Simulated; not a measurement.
# C8Ca4, a composed functional: a self-consistent calculation at fixed positions

Program: an electronic-structure code (development build), plane waves with its own PAW datasets. The cell is strained, with displaced atoms. It was generated, and needn't be a real material.

## Input

Lengths are in Å, energies in eV and positions fractional. Keys for the starting density, mixing and convergence are left out.

```yaml
crystal:
  lattice:
    - [4.30846878, 6.09190746, -0.02396662]
    - [4.27540091, -6.08336955, 0.02803448]
    - [0.17354303, 0.25741357, -4.01651135]
  atoms:
    - { symbol: C, position: [0.30884777, 0.05738658, 0.79512316] }
    - { symbol: C, position: [0.68707553, 0.94386778, 0.19438045] }
    - { symbol: Ca, position: [0.5149416, 0.23413206, 0.26359408] }
    - { symbol: Ca, position: [0.47752634, 0.76536705, 0.69748111] }
    - { symbol: Ca, position: [0.96965812, 0.75709113, 0.21061514] }
    - { symbol: Ca, position: [0.02267405, 0.23532791, 0.77294191] }
    - { symbol: C, position: [0.19244581, 0.94583533, 0.68237278] }
    - { symbol: C, position: [0.80229287, 0.06236696, 0.31274817] }
    - { symbol: C, position: [0.74522398, 0.42943215, 0.67423375] }
    - { symbol: C, position: [0.24635112, 0.56918093, 0.30608913] }
    - { symbol: C, position: [0.76422426, 0.57238611, 0.79976389] }
    - { symbol: C, position: [0.2448471, 0.41090385, 0.18360276] }
kpoints:
  mp_grid: { grid: [3, 3, 5], shift: [0.5, 0.0, 0.0] }
magnetization:
  spin_polarized: false
scf:
  occupations: { method: fermi_dirac }
  lower_state_search: "off"
hamiltonian:
  pseudopotentials: { kind: paw }
  xc: { exchange: r2scan, correlation: pbe }
basis:
  ecutwfc: 500
```

## Result

- Free energy: -9298.2689 eV per cell, -774.8557 eV per atom (its zero depends on the PAW datasets)
- Energy extrapolated to zero smearing: -9298.2689 eV per cell
- Valence electrons: 72
- k-points at the start of the run: 23
- Spin: not polarised

Electrons near each atom are the smooth valence density's integral over a sphere (radii in Å: C 1.06, Ca 1.40). The spheres may overlap, only waves up to 11 Å⁻¹ are summed, and the values aren't ionic charges.

| Atom | Electrons |
|---|---|
| C 1 | 4.69 |
| C 2 | 4.60 |
| Ca 3 | 8.34 |
| Ca 4 | 8.33 |
| Ca 5 | 8.34 |
| Ca 6 | 8.34 |
| C 7 | 4.68 |
| C 8 | 4.59 |
| C 9 | 4.55 |
| C 10 | 4.21 |
| C 11 | 4.58 |
| C 12 | 4.22 |

Long-wave Fourier components of the smooth valence density, as its integral over the cell times exp(-iG·r), in electrons:

| h k l | d, Å | Re | Im |
|---|---|---|---|
| 1 0 0 | 7.008 | 0.05 | 0.02 |
| 0 1 0 | 7.003 | 3.58 | -0.56 |
| 1 -1 0 | 6.074 | 0.02 | -0.49 |
| 1 1 0 | 4.288 | -1.97 | -0.17 |
| 0 0 1 | 4.016 | -0.98 | -0.16 |
| 2 -1 0 | 3.663 | 9.05 | -0.50 |
| 1 -2 0 | 3.660 | -0.59 | 1.17 |
| 1 0 1 | 3.601 | 6.39 | 0.69 |
| 2 0 0 | 3.504 | 4.53 | 0.94 |
| 0 2 0 | 3.502 | -10.3 | -0.55 |
| 0 1 -1 | 3.490 | -0.05 | -1.01 |
| 0 1 1 | 3.477 | -0.45 | -0.62 |
| 1 -1 1 | 3.460 | -0.67 | -1.34 |
| 1 0 -1 | 3.378 | 0.51 | -0.62 |

This state isn't known to be the ground state.
